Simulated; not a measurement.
# Mg8Au4, PBE: a self-consistent calculation at fixed positions

Program: an electronic-structure code (development build), plane waves with its own PAW datasets. The cell matches entry 1510233 of the Crystallography Open Database, at 0.977 times its volume per atom.

## Input

Lengths are in Å, energies in eV and positions fractional. Keys for the starting density, mixing and convergence are left out.

```yaml
crystal:
  lattice:
    - [6.066232, 0.0, 0.0]
    - [0.0, 4.484686, 0.0]
    - [0.0, 0.0, 8.191497]
  atoms:
    - { symbol: Mg, position: [0.811, 0.25, 0.071] }
    - { symbol: Mg, position: [0.689, 0.75, 0.571] }
    - { symbol: Mg, position: [0.311, 0.25, 0.429] }
    - { symbol: Mg, position: [0.189, 0.75, 0.929] }
    - { symbol: Au, position: [0.284, 0.25, 0.101] }
    - { symbol: Au, position: [0.216, 0.75, 0.601] }
    - { symbol: Au, position: [0.784, 0.25, 0.399] }
    - { symbol: Au, position: [0.716, 0.75, 0.899] }
    - { symbol: Mg, position: [0.468, 0.25, 0.775] }
    - { symbol: Mg, position: [0.032, 0.75, 0.275] }
    - { symbol: Mg, position: [0.968, 0.25, 0.725] }
    - { symbol: Mg, position: [0.532, 0.75, 0.225] }
kpoints:
  mp_grid: { grid: [3, 4, 3], shift: [0.5, 0.5, 0.5] }
magnetization:
  spin_polarized: false
scf:
  occupations: { method: fermi_dirac }
  lower_state_search: "off"
hamiltonian:
  pseudopotentials: { kind: paw }
  xc: pbe
basis:
  ecutwfc: 420
```

## Result

- Free energy: -67993.5505 eV per cell, -5666.1292 eV per atom (its zero depends on the PAW datasets)
- Energy extrapolated to zero smearing: -67993.4615 eV per cell
- Valence electrons: 156
- k-points at the start of the run: 8
- Spin: not polarised

Electrons near each atom are the smooth valence density's integral over a sphere (radii in Å: Mg 1.40, Au 1.40). The spheres may overlap, only waves up to 11 Å⁻¹ are summed, and the values aren't ionic charges.

| Atom | Electrons |
|---|---|
| Mg 1 | 9.10 |
| Mg 2 | 9.10 |
| Mg 3 | 9.10 |
| Mg 4 | 9.10 |
| Au 5 | 17.92 |
| Au 6 | 17.92 |
| Au 7 | 17.92 |
| Au 8 | 17.92 |
| Mg 9 | 8.99 |
| Mg 10 | 8.99 |
| Mg 11 | 8.99 |
| Mg 12 | 8.99 |

Long-wave Fourier components of the smooth valence density, as its integral over the cell times exp(-iG·r), in electrons:

| h k l | d, Å | Re | Im |
|---|---|---|---|
| 1 0 1 | 4.875 | -4.47 | 0.00 |
| 1 0 -1 | 4.875 | -4.47 | 0.00 |
| 0 0 2 | 4.096 | 6.89 | 0.00 |
| 0 1 1 | 3.934 | -16.1 | 0.00 |
| 0 1 -1 | 3.934 | 16.1 | 0.00 |
| 1 0 2 | 3.394 | -24.9 | 0.00 |
| 1 0 -2 | 3.394 | 24.9 | 0.00 |
| 1 1 1 | 3.300 | -16.1 | 0.00 |
| 1 1 -1 | 3.300 | -16.1 | 0.00 |
| 1 -1 1 | 3.300 | 16.1 | 0.00 |
| 1 -1 -1 | 3.300 | 16.1 | 0.00 |
| 2 0 0 | 3.033 | -37.4 | 0.00 |
| 2 0 1 | 2.844 | 8.54 | 0.00 |
| 2 0 -1 | 2.844 | -8.54 | 0.00 |

This state isn't known to be the ground state.
